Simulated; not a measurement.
# S5ErTl2In2, a composed functional: a self-consistent calculation at fixed positions

Program: an electronic-structure code (development build), plane waves with its own PAW datasets. The cell is a stack of two films. It was generated, and needn't be a real material.

## Input

Lengths are in Å, energies in eV and positions fractional. Keys for the starting density, mixing and convergence are left out.

```yaml
crystal:
  lattice:
    - [3.634751, -0.04724, 0.039637]
    - [1.776464, 3.239465, -0.01592]
    - [0.200304, -0.208544, 19.314338]
  atoms:
    - { symbol: S, position: [0.593468, 0.60228, 0.11723] }
    - { symbol: Er, position: [0.918966, 0.929226, 0.039732], spin: 0.62 }
    - { symbol: Tl, position: [0.55642, 0.462084, 0.644699] }
    - { symbol: S, position: [0.915024, 0.793389, 0.512195] }
    - { symbol: S, position: [0.911722, 0.784691, 0.774622] }
    - { symbol: S, position: [0.548828, 0.470766, 0.383591] }
    - { symbol: S, position: [0.58046, 0.454641, 0.907675] }
    - { symbol: Tl, position: [0.921489, 0.771631, 0.252715] }
    - { symbol: In, position: [0.241333, 0.122625, 0.447136] }
    - { symbol: In, position: [0.226459, 0.121205, 0.839709] }
kpoints:
  mp_grid: { grid: [6, 6, 1], shift: [0.0, 0.5, 0.5] }
magnetization:
  spin_polarized: true
scf:
  occupations: { method: fermi_dirac }
  lower_state_search: "off"
hamiltonian:
  pseudopotentials: { kind: paw }
  xc:
    exchange: { pbe: { weight: 1.0, kappa: 0.955, mu: 0.1151 } }
    correlation: { pbe: 1.0 }
basis:
  ecutwfc: 420
```

## Result

- Free energy: -49910.6123 eV per cell, -4991.0612 eV per atom (its zero depends on the PAW datasets)
- Valence electrons: 104
- Spin: collinear
- Total spin moment of the cell: about 2.4 μB

Electrons near each atom are the smooth valence density's integral over a sphere (radii in Å: S 1.32, Er 1.40, Tl 1.40, In 1.40). The spheres may overlap, only waves up to 11 Å⁻¹ are summed, and the values aren't ionic charges. The spin moments are the program's own, from other spheres that don't overlap.

| Atom | Electrons | Spin moment, μB |
|---|---|---|
| S 1 | 5.40 | 0.00 |
| Er 2 | 20.05 | 2.40 |
| Tl 3 | 11.14 | 0.00 |
| S 4 | 5.42 | 0.00 |
| S 5 | 5.43 | 0.00 |
| S 6 | 5.45 | 0.00 |
| S 7 | 5.43 | 0.00 |
| Tl 8 | 11.14 | 0.00 |
| In 9 | 11.79 | 0.00 |
| In 10 | 11.73 | 0.00 |

Long-wave Fourier components of the smooth valence density, as its integral over the cell times exp(-iG·r), in electrons:

| h k l | d, Å | Re | Im |
|---|---|---|---|
| 0 0 1 | 19.308 | 7.64 | 0.18 |
| 0 0 2 | 9.654 | 11.2 | 3.11 |
| 0 0 3 | 6.436 | -0.41 | -12.6 |
| 0 0 4 | 4.827 | 3.05 | -9.94 |
| 0 0 5 | 3.861 | 5.08 | -41.7 |
| 0 1 0 | 3.262 | 12.3 | 7.36 |
| 0 1 -1 | 3.228 | 1.29 | 12.6 |
| 0 0 6 | 3.218 | -0.63 | -3.45 |
| 1 0 0 | 3.209 | 11.6 | 4.71 |
| 0 1 1 | 3.205 | 23.9 | 3.85 |
| 1 0 1 | 3.180 | 19.6 | -0.23 |
| 1 0 -1 | 3.151 | 6.49 | 18.7 |
| 1 1 0 | 3.141 | 8.61 | 7.65 |
| 0 1 -2 | 3.110 | 1.17 | -9.05 |

This state isn't known to be the ground state. An open f shell has many self-consistent states, and a run often ends in a higher one.
